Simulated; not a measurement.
# Mn4P4Rb4, r2SCAN: a self-consistent calculation at fixed positions

Program: an electronic-structure code (development build), plane waves with its own PAW datasets. The cell is strained, with displaced atoms. It was generated, and needn't be a real material.

## Input

Lengths are in Å, energies in eV and positions fractional. Keys for the starting density, mixing and convergence are left out.

```yaml
crystal:
  lattice:
    - [8.349272, 0.002754, -0.002134]
    - [0.001377, 4.178452, -0.000133]
    - [-0.00199, -0.000248, 7.786831]
  atoms:
    - { symbol: Mn, position: [0.99483, 0.972926, 0.966248] }
    - { symbol: Mn, position: [0.50988, 0.975503, 0.006826] }
    - { symbol: Mn, position: [0.247141, 0.495179, 0.979567] }
    - { symbol: Mn, position: [0.75247, 0.469941, 0.993456] }
    - { symbol: P, position: [0.006742, 0.507708, 0.188146] }
    - { symbol: P, position: [0.495786, 0.467702, 0.199547] }
    - { symbol: P, position: [0.240281, 0.010105, 0.807687] }
    - { symbol: P, position: [0.739023, 0.964738, 0.812102] }
    - { symbol: Rb, position: [0.009602, 0.485948, 0.657629] }
    - { symbol: Rb, position: [0.476875, 0.530531, 0.627171] }
    - { symbol: Rb, position: [0.23584, 0.024434, 0.362653] }
    - { symbol: Rb, position: [0.738023, 0.979887, 0.346239] }
kpoints:
  mp_grid: { grid: [2, 4, 3], shift: [0.5, 0.5, 0.0] }
magnetization:
  spin_polarized: false
scf:
  occupations: { method: fermi_dirac, width: 0.0222 }
  lower_state_search: "off"
hamiltonian:
  pseudopotentials: { kind: paw }
  xc: r2scan
basis:
  ecutwfc: 500
```

## Result

- Free energy: -31761.1513 eV per cell, -2646.7626 eV per atom (its zero depends on the PAW datasets)
- Energy extrapolated to zero smearing: -31761.1430 eV per cell
- Valence electrons: 116
- k-points at the start of the run: 12
- Spin: not polarised

Electrons near each atom are the smooth valence density's integral over a sphere (radii in Å: Mn 1.40, P 1.39, Rb 1.40). The spheres may overlap, only waves up to 11 Å⁻¹ are summed, and the values aren't ionic charges.

| Atom | Electrons |
|---|---|
| Mn 1 | 14.34 |
| Mn 2 | 14.25 |
| Mn 3 | 14.28 |
| Mn 4 | 14.25 |
| P 5 | 4.40 |
| P 6 | 4.45 |
| P 7 | 4.62 |
| P 8 | 4.57 |
| Rb 9 | 7.56 |
| Rb 10 | 7.53 |
| Rb 11 | 7.53 |
| Rb 12 | 7.53 |

Long-wave Fourier components of the smooth valence density, as the integral over the cell of the density times exp(-iG·r), in electrons:

| h k l | d, Å | Re | Im |
|---|---|---|---|
| 1 0 0 | 8.349 | 0.64 | -0.58 |
| 0 0 1 | 7.787 | 43.2 | 4.42 |
| 1 0 -1 | 5.696 | -1.12 | -1.51 |
| 1 0 1 | 5.693 | 3.75 | 7.20 |
| 0 1 0 | 4.178 | -0.10 | 1.74 |
| 2 0 0 | 4.175 | -0.20 | -2.63 |
| 0 0 2 | 3.893 | 32.1 | 8.10 |
| 1 1 0 | 3.738 | -0.97 | 1.70 |
| 1 -1 0 | 3.736 | -0.04 | 3.30 |
| 0 1 -1 | 3.682 | 1.35 | 7.39 |
| 0 1 1 | 3.682 | -1.39 | -5.54 |
| 2 0 -1 | 3.680 | 1.08 | -6.92 |
| 2 0 1 | 3.679 | -1.93 | 5.51 |
| 1 0 -2 | 3.529 | -3.00 | -5.11 |

This state isn't known to be the ground state. Spin polarisation was switched off, and a magnetic state may lie much lower.
